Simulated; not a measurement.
# SnCu2Se4Cd, a composed functional: a self-consistent calculation at fixed positions

Program: an electronic-structure code (development build), plane waves with its own PAW datasets. The cell is a known structure type with other elements put in, then strained and with its atoms displaced. It was generated, and needn't be a real material.

## Input

Lengths are in Å, energies in eV and positions fractional. Keys for the starting density, mixing and convergence are left out.

```yaml
crystal:
  lattice:
    - [-0.069227, 6.193357, -0.080983]
    - [6.131941, -0.069227, -0.071014]
    - [3.099634, 3.139927, -5.611004]
  atoms:
    - { symbol: Sn, position: [0.493437, 0.492399, 0.013152] }
    - { symbol: Cu, position: [0.254513, 0.745302, 0.500985] }
    - { symbol: Cu, position: [0.760537, 0.251637, 0.516867] }
    - { symbol: Se, position: [0.427328, 0.402297, 0.730036] }
    - { symbol: Se, position: [0.60031, 0.151577, 0.261746] }
    - { symbol: Se, position: [0.879283, 0.85557, 0.740751] }
    - { symbol: Se, position: [0.14551, 0.626115, 0.273073] }
    - { symbol: Cd, position: [0.008779, 0.999217, 0.988842] }
kpoints:
  mp_grid: { grid: [4, 4, 3], shift: [0.5, 0.0, 0.0] }
magnetization:
  spin_polarized: false
scf:
  occupations: { method: gaussian, width: 0.0272 }
  lower_state_search: "off"
hamiltonian:
  pseudopotentials: { kind: paw }
  xc:
    exchange: { pbe: { weight: 1.0, kappa: 1.194, mu: 0.1237 } }
    correlation: lyp
basis:
  ecutwfc: 420
```

## Result

- Free energy: -48961.3870 eV per cell, -6120.1734 eV per atom (its zero depends on the PAW datasets)
- Energy extrapolated to zero smearing: -48961.3870 eV per cell
- Valence electrons: 136
- k-points at the start of the run: 24
- Spin: not polarised

Electrons near each atom are the smooth valence density's integral over a sphere (radii in Å: Sn 1.40, Cu 1.40, Se 1.40, Cd 1.40). The spheres may overlap, only waves up to 11 Å⁻¹ are summed, and the values aren't ionic charges.

| Atom | Electrons |
|---|---|
| Sn 1 | 12.42 |
| Cu 2 | 18.45 |
| Cu 3 | 18.36 |
| Se 4 | 15.08 |
| Se 5 | 15.09 |
| Se 6 | 15.09 |
| Se 7 | 15.07 |
| Cd 8 | 18.60 |

Long-wave Fourier components of the smooth valence density, as its integral over the cell times exp(-iG·r), in electrons:

| h k l | d, Å | Re | Im |
|---|---|---|---|
| 0 0 1 | 5.532 | -11.5 | 2.27 |
| 1 0 1 | 5.467 | -2.08 | 2.71 |
| 0 1 1 | 5.418 | 5.56 | 0.23 |
| 1 0 0 | 5.340 | 1.42 | -0.82 |
| 0 1 0 | 5.307 | 0.76 | 1.04 |
| 1 -1 0 | 4.406 | -6.15 | -5.75 |
| 1 1 1 | 4.306 | -5.91 | 1.52 |
| 1 1 2 | 3.460 | 46.6 | -49.5 |
| 1 -1 1 | 3.450 | 55.8 | 42.4 |
| 1 -1 -1 | 3.443 | 53.3 | -46.9 |
| 1 1 0 | 3.340 | 59.7 | 43.8 |
| 1 0 2 | 3.208 | 14.4 | 2.97 |
| 0 1 2 | 3.195 | 3.51 | 2.42 |
| 1 0 -1 | 3.131 | 11.8 | -2.21 |

This state isn't known to be the ground state.
